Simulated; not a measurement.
# PdLu, a composed functional: a self-consistent calculation at fixed positions

Program: an electronic-structure code (development build), plane waves with its own PAW datasets. The cell matches entry 1523057 of the Crystallography Open Database, at 0.975 times its volume per atom.

## Input

Lengths are in Å, energies in eV and positions fractional. Keys for the starting density, mixing and convergence are left out.

```yaml
crystal:
  lattice:
    - [3.39291345, 0.0, 0.0]
    - [0.0, 3.39291345, 0.0]
    - [0.0, 0.0, 3.39291345]
  atoms:
    - { symbol: Pd, position: [0.5, 0.5, 0.5] }
    - { symbol: Lu, position: [0.0, 0.0, 0.0] }
kpoints:
  mp_grid: { grid: [5, 5, 5], shift: [0.0, 0.0, 0.0] }
magnetization:
  spin_polarized: false
scf:
  occupations: { method: fermi_dirac }
  lower_state_search: "off"
hamiltonian:
  pseudopotentials: { kind: paw }
  xc: { exchange: { b88: 0.7, rpw86: 0.3 }, correlation: pbesol }
basis:
  ecutwfc: 420
```

## Result

- Free energy: -21800.9494 eV per cell, -10900.4747 eV per atom (its zero depends on the PAW datasets)
- Energy extrapolated to zero smearing: -21800.9252 eV per cell
- Valence electrons: 43
- k-points at the start of the run: 10
- Spin: not polarised

Electrons near each atom are the smooth valence density's integral over a sphere (radii in Å: Pd 1.40, Lu 1.40). The spheres may overlap, only waves up to 11 Å⁻¹ are summed, and the values aren't ionic charges.

| Atom | Electrons |
|---|---|
| Pd 1 | 17.38 |
| Lu 2 | 22.99 |

Long-wave Fourier components of the smooth valence density, as its integral over the cell times exp(-iG·r), in electrons:

| h k l | d, Å | Re | Im |
|---|---|---|---|
| 0 0 1 | 3.393 | 5.57 | 0.00 |
| 0 1 0 | 3.393 | 5.57 | 0.00 |
| 1 0 0 | 3.393 | 5.57 | 0.00 |
| 0 1 1 | 2.399 | 24.1 | 0.00 |
| 0 1 -1 | 2.399 | 24.1 | 0.00 |
| 1 0 1 | 2.399 | 24.1 | 0.00 |
| 1 0 -1 | 2.399 | 24.1 | 0.00 |
| 1 1 0 | 2.399 | 24.1 | 0.00 |
| 1 -1 0 | 2.399 | 24.1 | 0.00 |
| 1 1 1 | 1.959 | 5.24 | 0.00 |
| 1 1 -1 | 1.959 | 5.24 | 0.00 |
| 1 -1 1 | 1.959 | 5.24 | 0.00 |
| 1 -1 -1 | 1.959 | 5.24 | 0.00 |
| 0 0 2 | 1.696 | 15.8 | 0.00 |

This state isn't known to be the ground state.
